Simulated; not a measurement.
# Fe3O8ClPb4, PBE: a self-consistent calculation at fixed positions

Program: an electronic-structure code (development build), plane waves with its own PAW datasets. The cell is strained, with displaced atoms. It was generated, and needn't be a real material.

## Input

Lengths are in Å, energies in eV and positions fractional. Keys for the starting density, mixing and convergence are left out.

```yaml
crystal:
  lattice:
    - [3.876497, 0.010357, 0.006544]
    - [0.010357, 4.077566, -0.048337]
    - [0.025589, -0.189001, 15.382081]
  atoms:
    - { symbol: Fe, position: [0.09774, 0.977347, 0.509338] }
    - { symbol: O, position: [0.03014, 0.496501, 0.498231] }
    - { symbol: O, position: [0.510929, 0.038412, 0.489304] }
    - { symbol: Cl, position: [0.865326, 0.969995, 0.998054] }
    - { symbol: Pb, position: [0.401415, 0.542675, 0.127182] }
    - { symbol: Pb, position: [0.480901, 0.522525, 0.868326] }
    - { symbol: Pb, position: [0.514779, 0.527819, 0.355702] }
    - { symbol: Pb, position: [0.517955, 0.495462, 0.635001] }
    - { symbol: Fe, position: [0.030292, 0.085205, 0.2449] }
    - { symbol: Fe, position: [0.995125, 0.036477, 0.749513] }
    - { symbol: O, position: [0.959969, 0.890229, 0.364563] }
    - { symbol: O, position: [0.024521, 0.00928, 0.617242] }
    - { symbol: O, position: [0.986724, 0.499019, 0.198499] }
    - { symbol: O, position: [0.585538, 0.9857, 0.217358] }
    - { symbol: O, position: [0.967174, 0.480356, 0.787828] }
    - { symbol: O, position: [0.537892, 0.966491, 0.796502] }
kpoints:
  mp_grid: { grid: [5, 5, 2], shift: [0.0, 0.0, 0.5] }
magnetization:
  spin_polarized: false
scf:
  occupations: { method: fermi_dirac }
  lower_state_search: "off"
hamiltonian:
  pseudopotentials: { kind: paw }
  xc: pbe
basis:
  ecutwfc: 420
```

## Result

- Free energy: -66677.2820 eV per cell, -4167.3301 eV per atom (its zero depends on the PAW datasets)
- Energy extrapolated to zero smearing: -66676.9969 eV per cell
- Valence electrons: 159
- k-points at the start of the run: 25
- Spin: not polarised

Electrons near each atom are the smooth valence density's integral over a sphere (radii in Å: Fe 1.40, O 0.95, Cl 1.28, Pb 1.40). The spheres may overlap, only waves up to 11 Å⁻¹ are summed, and the values aren't ionic charges.

| Atom | Electrons |
|---|---|
| Fe 1 | 17.19 |
| O 2 | 5.51 |
| O 3 | 5.65 |
| Cl 4 | 6.16 |
| Pb 5 | 12.14 |
| Pb 6 | 12.01 |
| Pb 7 | 11.81 |
| Pb 8 | 11.74 |
| Fe 9 | 16.16 |
| Fe 10 | 15.86 |
| O 11 | 5.53 |
| O 12 | 5.68 |
| O 13 | 5.73 |
| O 14 | 5.60 |
| O 15 | 5.63 |
| O 16 | 5.62 |

Long-wave Fourier components of the smooth valence density, as its integral over the cell times exp(-iG·r), in electrons:

| h k l | d, Å | Re | Im |
|---|---|---|---|
| 0 0 1 | 15.379 | -21.0 | -0.18 |
| 0 0 2 | 7.689 | -23.1 | -1.92 |
| 0 0 3 | 5.126 | -25.4 | 3.45 |
| 0 1 0 | 4.077 | 12.6 | 0.84 |
| 0 1 -1 | 3.964 | -16.0 | -1.74 |
| 0 1 1 | 3.917 | -13.8 | 2.41 |
| 1 0 0 | 3.876 | 14.3 | -5.25 |
| 0 0 4 | 3.845 | 17.0 | -4.95 |
| 1 0 1 | 3.762 | -16.2 | 6.07 |
| 1 0 -1 | 3.756 | -9.89 | 7.20 |
| 0 1 -2 | 3.638 | 1.49 | 10.0 |
| 0 1 2 | 3.566 | -6.85 | 7.66 |
| 1 0 2 | 3.466 | -14.5 | -12.8 |
| 1 0 -2 | 3.457 | -1.61 | -1.61 |

This state isn't known to be the ground state.
